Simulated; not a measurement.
# Co2Be4, PBE: a self-consistent calculation at fixed positions

Program: an electronic-structure code (development build), plane waves with its own PAW datasets. The cell is a known structure type with other elements put in, at an estimated volume. It was generated, and needn't be a real material.

## Input

Lengths are in Å, energies in eV and positions fractional. Keys for the starting density, mixing and convergence are left out.

```yaml
crystal:
  lattice:
    - [0.0, 3.874304, 3.874304]
    - [3.874304, 0.0, 3.874304]
    - [3.874304, 3.874304, 0.0]
  atoms:
    - { symbol: Co, position: [0.0, 0.0, 0.0] }
    - { symbol: Co, position: [0.25, 0.25, 0.25] }
    - { symbol: Be, position: [0.625, 0.625, 0.625] }
    - { symbol: Be, position: [0.125, 0.625, 0.625] }
    - { symbol: Be, position: [0.625, 0.625, 0.125] }
    - { symbol: Be, position: [0.625, 0.125, 0.625] }
kpoints:
  mp_grid: { grid: [4, 4, 4], shift: [0.0, 0.0, 0.0] }
magnetization:
  spin_polarized: false
scf:
  occupations: { method: fermi_dirac }
  lower_state_search: "off"
hamiltonian:
  pseudopotentials: { kind: paw }
  xc: pbe
basis:
  ecutwfc: 420
```

## Result

- Free energy: -10613.5560 eV per cell, -1768.9260 eV per atom (its zero depends on the PAW datasets)
- Energy extrapolated to zero smearing: -10613.3548 eV per cell
- Valence electrons: 42
- k-points at the start of the run: 8
- Spin: not polarised

Electrons near each atom are the smooth valence density's integral over a sphere (radii in Å: Co 1.39, Be 1.31). The spheres may overlap, only waves up to 11 Å⁻¹ are summed, and the values aren't ionic charges.

| Atom | Electrons |
|---|---|
| Co 1 | 15.83 |
| Co 2 | 15.83 |
| Be 3 | 1.20 |
| Be 4 | 1.20 |
| Be 5 | 1.20 |
| Be 6 | 1.20 |

Long-wave Fourier components of the smooth valence density, as its integral over the cell times exp(-iG·r), in electrons:

| h k l | d, Å | Re | Im |
|---|---|---|---|
| 0 0 1 | 4.474 | 13.1 | -13.1 |
| 0 1 0 | 4.474 | 13.1 | -13.1 |
| 1 0 0 | 4.474 | 13.1 | -13.1 |
| 1 1 1 | 4.474 | 13.1 | 13.1 |
| 1 2 1 | 2.740 | 23.9 | 0.00 |
| 2 1 1 | 2.740 | 23.9 | 0.00 |
| 0 1 -1 | 2.740 | 23.9 | 0.00 |
| 1 0 -1 | 2.740 | 23.9 | 0.00 |
| 1 1 2 | 2.740 | 23.9 | 0.00 |
| 1 -1 0 | 2.740 | 23.9 | 0.00 |
| 0 1 2 | 2.336 | 10.9 | 10.9 |
| 0 2 1 | 2.336 | 10.9 | 10.9 |
| 1 0 2 | 2.336 | 10.9 | 10.9 |
| 1 1 -1 | 2.336 | 10.9 | -10.9 |

This state isn't known to be the ground state.
